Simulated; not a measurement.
# Gd2FeCl6Na, r2SCAN: a self-consistent calculation at fixed positions

Program: an electronic-structure code (development build), plane waves with its own PAW datasets. The cell is a known structure type with other elements put in, then strained and with its atoms displaced. It was generated, and needn't be a real material.

## Input

Lengths are in Å, energies in eV and positions fractional. Keys for the starting density, mixing and convergence are left out.

```yaml
crystal:
  lattice:
    - [-0.033158, 5.067232, 5.05433]
    - [5.025236, -0.033401, 5.054573]
    - [5.005009, 5.047247, -0.013173]
  atoms:
    - { symbol: Gd, position: [0.761586, 0.739991, 0.757169] }
    - { symbol: Gd, position: [0.215579, 0.217758, 0.272148] }
    - { symbol: Fe, position: [0.965614, 0.983309, 0.024676] }
    - { symbol: Cl, position: [0.766968, 0.73858, 0.234336] }
    - { symbol: Cl, position: [0.237114, 0.220468, 0.730266] }
    - { symbol: Cl, position: [0.232031, 0.788903, 0.766818] }
    - { symbol: Cl, position: [0.75792, 0.200932, 0.273912] }
    - { symbol: Cl, position: [0.785915, 0.223156, 0.761839] }
    - { symbol: Cl, position: [0.189, 0.787257, 0.237625] }
    - { symbol: Na, position: [0.498279, 0.483563, 0.541926] }
kpoints:
  mp_grid: { grid: [3, 3, 3], shift: [0.0, 0.5, 0.5] }
magnetization:
  spin_polarized: false
scf:
  occupations: { method: fermi_dirac }
  lower_state_search: standard
hamiltonian:
  pseudopotentials: { kind: paw }
  xc: r2scan
basis:
  ecutwfc: 500
```

## Result

- Free energy: -31167.1570 eV per cell, -3116.7157 eV per atom (its zero depends on the PAW datasets)
- Energy extrapolated to zero smearing: -31167.0784 eV per cell
- Valence electrons: 103
- k-points at the start of the run: 14
- Spin: not polarised

Electrons near each atom are the smooth valence density's integral over a sphere (radii in Å: Gd 1.40, Fe 1.40, Cl 1.28, Na 1.40). The spheres may overlap, only waves up to 11 Å⁻¹ are summed, and the values aren't ionic charges.

| Atom | Electrons |
|---|---|
| Gd 1 | 15.69 |
| Gd 2 | 15.70 |
| Fe 3 | 15.95 |
| Cl 4 | 6.29 |
| Cl 5 | 6.23 |
| Cl 6 | 6.28 |
| Cl 7 | 6.25 |
| Cl 8 | 6.29 |
| Cl 9 | 6.29 |
| Na 10 | 8.33 |

Long-wave Fourier components of the smooth valence density, as its integral over the cell times exp(-iG·r), in electrons:

| h k l | d, Å | Re | Im |
|---|---|---|---|
| 0 1 0 | 5.858 | 14.7 | 1.04 |
| 1 0 0 | 5.858 | 16.0 | 3.58 |
| 0 0 1 | 5.827 | 5.51 | 0.01 |
| 1 1 1 | 5.807 | 7.31 | 3.38 |
| 1 0 1 | 5.074 | 5.02 | -1.33 |
| 1 1 0 | 5.061 | 4.88 | -0.41 |
| 0 1 1 | 5.032 | 4.42 | 0.25 |
| 1 -1 0 | 3.592 | 36.3 | -2.81 |
| 0 1 -1 | 3.588 | 33.1 | 12.7 |
| 2 1 1 | 3.578 | 33.8 | 4.83 |
| 1 0 -1 | 3.573 | 32.9 | 10.7 |
| 1 2 1 | 3.564 | 34.5 | 6.09 |
| 1 1 2 | 3.554 | 33.9 | 1.85 |
| 1 -1 1 | 3.067 | 4.23 | 0.94 |

This state isn't known to be the ground state.
